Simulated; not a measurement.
# Co2V4O12, PBE +U: a self-consistent calculation at fixed positions

Program: an electronic-structure code (development build), plane waves with its own PAW datasets. The cell matches entry 2002322 of the Crystallography Open Database, at 1.014 times its volume per atom.

## Input

Lengths are in Å, energies in eV and positions fractional. Keys for the starting density, mixing and convergence are left out.

```yaml
crystal:
  lattice:
    - [9.30067561, 0.0, 0.0]
    - [0.0, 3.52493194, 0.0]
    - [2.44556723, 0.0, -6.19257591]
  atoms:
    - { symbol: Co, position: [0.0, 0.0, 0.0] }
    - { symbol: Co, position: [0.5, 0.5, 0.0] }
    - { symbol: V, position: [0.3063, 0.5085, 0.6554] }
    - { symbol: V, position: [0.8063, 0.0085, 0.6554] }
    - { symbol: V, position: [0.1937, 0.0085, 0.3446] }
    - { symbol: V, position: [0.6937, 0.5085, 0.3446] }
    - { symbol: O, position: [0.154, 0.519, 0.89] }
    - { symbol: O, position: [0.654, 0.019, 0.89] }
    - { symbol: O, position: [0.346, 0.019, 0.11] }
    - { symbol: O, position: [0.846, 0.519, 0.11] }
    - { symbol: O, position: [0.465, 0.513, 0.723] }
    - { symbol: O, position: [0.965, 0.013, 0.723] }
    - { symbol: O, position: [0.035, 0.013, 0.277] }
    - { symbol: O, position: [0.535, 0.513, 0.277] }
    - { symbol: O, position: [0.192, 0.516, 0.436] }
    - { symbol: O, position: [0.692, 0.016, 0.436] }
    - { symbol: O, position: [0.308, 0.016, 0.564] }
    - { symbol: O, position: [0.808, 0.516, 0.564] }
kpoints:
  mp_grid: { grid: [2, 5, 3], shift: [0.0, 0.0, 0.5] }
magnetization:
  spin_polarized: true
scf:
  occupations: { method: fermi_dirac, width: 0.0107 }
hamiltonian:
  pseudopotentials: { kind: paw }
  xc: pbe
  hubbard:
    projectors: all-electron-ortho-atomic
    sites:
      - { species: Co, l: d, u_eff: 6.08 }
      - { species: V, l: d, u_eff: 5.82 }
basis:
  ecutwfc: 420
```

## Result

- Free energy: -28689.3119 eV per cell, -1593.8507 eV per atom (its zero depends on the PAW datasets)
- Energy extrapolated to zero smearing: -28689.3119 eV per cell
- Valence electrons: 158
- k-points at the start of the run: 16 (the crystal's symmetry wasn't imposed)
- Spin: collinear
- Total spin moment of the cell: about 6.0 μB

Electrons near each atom are the smooth valence density's integral over a sphere (radii in Å: Co 1.39, V 1.40, O 0.95). The spheres may overlap, only waves up to 11 Å⁻¹ are summed, and the values aren't ionic charges. The spin moments are the program's own, from other spheres that don't overlap.

| Atom | Electrons | Spin moment, μB |
|---|---|---|
| Co 1 | 16.23 | 2.57 |
| Co 2 | 16.23 | 2.57 |
| V 3 | 14.18 | 0.08 |
| V 4 | 14.18 | 0.08 |
| V 5 | 14.18 | 0.08 |
| V 6 | 14.18 | 0.08 |
| O 7 | 5.72 | -0.01 |
| O 8 | 5.72 | -0.01 |
| O 9 | 5.72 | -0.01 |
| O 10 | 5.72 | -0.01 |
| O 11 | 5.73 | -0.01 |
| O 12 | 5.73 | -0.01 |
| O 13 | 5.73 | -0.01 |
| O 14 | 5.73 | -0.01 |
| O 15 | 5.80 | -0.01 |
| O 16 | 5.80 | -0.01 |
| O 17 | 5.80 | -0.01 |
| O 18 | 5.80 | -0.01 |

Long-wave Fourier components of the smooth valence density, as its integral over the cell times exp(-iG·r), in electrons:

| h k l | d, Å | Re | Im |
|---|---|---|---|
| 0 0 1 | 6.193 | -1.48 | 0.00 |
| 2 0 1 | 4.381 | 27.6 | 0.00 |
| 2 0 0 | 4.325 | -5.77 | 0.00 |
| 1 1 0 | 3.264 | 38.4 | -0.16 |
| 1 -1 0 | 3.264 | 38.4 | 0.16 |
| 2 0 2 | 3.117 | 56.4 | 0.00 |
| 0 0 2 | 3.096 | 11.4 | 0.00 |
| 1 1 1 | 3.068 | -18.5 | 3.08 |
| 1 -1 1 | 3.068 | -18.5 | -3.07 |
| 2 0 -1 | 3.058 | 62.7 | 0.00 |
| 1 1 -1 | 2.736 | 43.1 | -1.16 |
| 1 -1 -1 | 2.736 | 43.1 | 1.16 |
| 1 1 2 | 2.420 | 1.79 | 3.07 |
| 1 -1 2 | 2.420 | 1.80 | -3.07 |

This state isn't known to be the ground state.
